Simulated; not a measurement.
# Er3In3Rh3, r2SCAN: a self-consistent calculation at fixed positions

Program: an electronic-structure code (development build), plane waves with its own PAW datasets. The cell is disordered. It was generated, and needn't be a real material.

## Input

Lengths are in Å, energies in eV and positions fractional. Keys for the starting density, mixing and convergence are left out.

```yaml
crystal:
  lattice:
    - [5.248897, -1.295941, -0.460152]
    - [-0.75503, 6.507238, -0.144608]
    - [-1.05332, -1.538618, 6.430739]
  atoms:
    - { symbol: Er, position: [0.349021, 0.150607, 0.350892] }
    - { symbol: Er, position: [0.28003, 0.839242, 0.670809] }
    - { symbol: Er, position: [0.911545, 0.426164, 0.828427] }
    - { symbol: In, position: [0.675654, 0.648182, 0.557803] }
    - { symbol: In, position: [0.400092, 0.328128, 0.984685] }
    - { symbol: In, position: [0.716168, 0.106338, 0.079804] }
    - { symbol: Rh, position: [0.339451, 0.684287, 0.237439] }
    - { symbol: Rh, position: [0.833336, 0.046723, 0.475934] }
    - { symbol: Rh, position: [0.810585, 0.746525, 0.138441] }
kpoints:
  mp_grid: { grid: [4, 3, 3], shift: [0.5, 0.0, 0.5] }
magnetization:
  spin_polarized: false
scf:
  occupations: { method: gaussian, width: 0.095 }
  lower_state_search: standard
hamiltonian:
  pseudopotentials: { kind: paw }
  xc: r2scan
basis:
  ecutwfc: 500
```

## Result

- Free energy: -72371.3860 eV per cell, -8041.2651 eV per atom (its zero depends on the PAW datasets)
- Energy extrapolated to zero smearing: -72371.2210 eV per cell
- Valence electrons: 156
- k-points at the start of the run: 18
- Spin: not polarised

Electrons near each atom are the smooth valence density's integral over a sphere (radii in Å: Er 1.40, In 1.40, Rh 1.40). The spheres may overlap, only waves up to 11 Å⁻¹ are summed, and the values aren't ionic charges.

| Atom | Electrons |
|---|---|
| Er 1 | 20.06 |
| Er 2 | 20.03 |
| Er 3 | 20.11 |
| In 4 | 11.68 |
| In 5 | 11.69 |
| In 6 | 11.64 |
| Rh 7 | 16.24 |
| Rh 8 | 16.29 |
| Rh 9 | 16.25 |

Long-wave Fourier components of the smooth valence density, as its integral over the cell times exp(-iG·r), in electrons:

| h k l | d, Å | Re | Im |
|---|---|---|---|
| 0 0 1 | 6.246 | -5.17 | -10.8 |
| 0 1 0 | 5.827 | 9.14 | 8.69 |
| 0 1 -1 | 5.156 | -24.9 | 6.56 |
| 1 0 0 | 4.880 | -8.86 | 3.62 |
| 1 -1 0 | 4.827 | -9.57 | -5.37 |
| 1 0 -1 | 4.518 | 7.80 | -8.46 |
| 1 -1 -1 | 3.852 | -12.1 | 26.7 |
| 1 -1 1 | 3.788 | 0.50 | -27.7 |
| 0 1 1 | 3.713 | -22.6 | -24.1 |
| 1 0 1 | 3.405 | 2.33 | 27.6 |
| 1 1 -1 | 3.343 | -38.1 | 7.35 |
| 0 1 -2 | 3.210 | -32.0 | -11.4 |
| 1 1 0 | 3.163 | -4.29 | -5.31 |
| 0 0 2 | 3.123 | -5.18 | -5.46 |

This state isn't known to be the ground state.
